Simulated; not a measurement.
# RhTm, PBE0: a self-consistent calculation at fixed positions

Program: an electronic-structure code (development build), plane waves with its own PAW datasets. The cell is a known structure type with other elements put in, at an estimated volume. It was generated, and needn't be a real material.

## Input

Lengths are in Å, energies in eV and positions fractional. Keys for the starting density, mixing and convergence are left out.

```yaml
crystal:
  lattice:
    - [3.31738, 0.0, 0.0]
    - [0.0, 3.31738, 0.0]
    - [0.0, 0.0, 3.31738]
  atoms:
    - { symbol: Rh, position: [0.5, 0.5, 0.5] }
    - { symbol: Tm, position: [0.0, 0.0, 0.0] }
kpoints:
  mp_grid: { grid: [3, 3, 3], shift: [0, 0, 0] }
magnetization:
  spin_polarized: false
scf:
  occupations: { method: cold, width: 0.0691 }
hamiltonian:
  pseudopotentials: { kind: paw }
  xc: pbe0
basis:
  ecutwfc: 420
```

## Result

The hybrid ran on the mesh above. Its free energy and density were then corrected to a 5×5×5 mesh, by adding the change that a PBE run showed between the two meshes.

- Free energy: -19312.9058 eV per cell, -9656.4529 eV per atom (its zero depends on the PAW datasets)
- Valence electrons: 40
- k-points at the start of the run: 4
- Spin: not polarised

Electrons near each atom are the smooth valence density's integral over a sphere (radii in Å: Rh 1.40, Tm 1.40). The spheres may overlap, only waves up to 11 Å⁻¹ are summed, and the values aren't ionic charges.

| Atom | Electrons |
|---|---|
| Rh 1 | 16.34 |
| Tm 2 | 20.88 |

Long-wave Fourier components of the smooth valence density, as its integral over the cell times exp(-iG·r), in electrons:

| h k l | d, Å | Re | Im |
|---|---|---|---|
| 0 0 1 | 3.317 | 4.84 | 0.00 |
| 0 1 0 | 3.317 | 4.84 | 0.00 |
| 1 0 0 | 3.317 | 4.84 | 0.00 |
| 0 1 1 | 2.346 | 21.5 | 0.00 |
| 0 1 -1 | 2.346 | 21.5 | 0.00 |
| 1 0 1 | 2.346 | 21.5 | 0.00 |
| 1 0 -1 | 2.346 | 21.5 | 0.00 |
| 1 1 0 | 2.346 | 21.5 | 0.00 |
| 1 -1 0 | 2.346 | 21.5 | 0.00 |
| 1 1 1 | 1.915 | 4.84 | 0.00 |
| 1 1 -1 | 1.915 | 4.84 | 0.00 |
| 1 -1 1 | 1.915 | 4.84 | 0.00 |
| 1 -1 -1 | 1.915 | 4.84 | 0.00 |
| 0 0 2 | 1.659 | 14.0 | 0.00 |

A later search on this cell and these settings reached a state 281 meV per atom lower, so the state above isn't the ground state.
